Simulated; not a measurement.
# Ag2Ga2S4, revPBE: a self-consistent calculation at fixed positions

Program: an electronic-structure code (development build), plane waves with its own PAW datasets. The cell is strained, with displaced atoms. It was generated, and needn't be a real material.

## Input

Lengths are in Å, energies in eV and positions fractional. Keys for the starting density, mixing and convergence are left out.

```yaml
crystal:
  lattice:
    - [-0.016863, 5.491123, -0.001621]
    - [5.569972, -0.016863, 0.060997]
    - [2.721987, 2.73858, -5.050848]
  atoms:
    - { symbol: Ag, position: [0.001876, 0.003359, 0.99524] }
    - { symbol: Ag, position: [0.750895, 0.246821, 0.502254] }
    - { symbol: Ga, position: [0.491969, 0.500319, 0.999235] }
    - { symbol: Ga, position: [0.256138, 0.748821, 0.496496] }
    - { symbol: S, position: [0.380698, 0.429761, 0.746481] }
    - { symbol: S, position: [0.576682, 0.121598, 0.254347] }
    - { symbol: S, position: [0.892874, 0.821897, 0.733426] }
    - { symbol: S, position: [0.182869, 0.61748, 0.247198] }
kpoints:
  mp_grid: { grid: [4, 4, 4], shift: [0.5, 0.5, 0.0] }
magnetization:
  spin_polarized: false
scf:
  occupations: { method: methfessel_paxton, width: 0.2649 }
  lower_state_search: "off"
hamiltonian:
  pseudopotentials: { kind: paw }
  xc: revpbe
basis:
  ecutwfc: 420
```

## Result

- Free energy: -26387.3047 eV per cell, -3298.4131 eV per atom (its zero depends on the PAW datasets)
- Energy extrapolated to zero smearing: -26387.3047 eV per cell
- Valence electrons: 88
- k-points at the start of the run: 32
- Spin: not polarised

Electrons near each atom are the smooth valence density's integral over a sphere (radii in Å: Ag 1.40, Ga 1.40, S 1.32). The spheres may overlap, only waves up to 11 Å⁻¹ are summed, and the values aren't ionic charges.

| Atom | Electrons |
|---|---|
| Ag 1 | 18.09 |
| Ag 2 | 18.13 |
| Ga 3 | 12.79 |
| Ga 4 | 12.90 |
| S 5 | 5.66 |
| S 6 | 5.59 |
| S 7 | 5.63 |
| S 8 | 5.67 |

Long-wave Fourier components of the smooth valence density, as the integral over the cell of the density times exp(-iG·r), in electrons:

| h k l | d, Å | Re | Im |
|---|---|---|---|
| 0 0 1 | 5.080 | -0.62 | 0.51 |
| 0 1 0 | 4.929 | 3.21 | -3.41 |
| 0 1 1 | 4.839 | 2.90 | 2.97 |
| 1 0 1 | 4.832 | 3.11 | -3.43 |
| 1 0 0 | 4.830 | 2.90 | 2.12 |
| 1 -1 0 | 3.922 | -0.08 | 1.49 |
| 1 1 1 | 3.898 | 0.09 | 0.71 |
| 1 -1 1 | 3.128 | 44.8 | 11.1 |
| 1 1 0 | 3.115 | 44.8 | 10.7 |
| 1 -1 -1 | 3.081 | 43.0 | -10.8 |
| 1 1 2 | 3.071 | 44.2 | -9.62 |
| 0 1 -1 | 2.922 | 4.08 | 4.01 |
| 1 0 2 | 2.883 | 5.18 | 4.38 |
| 1 0 -1 | 2.882 | 5.03 | -5.95 |

This state isn't known to be the ground state.
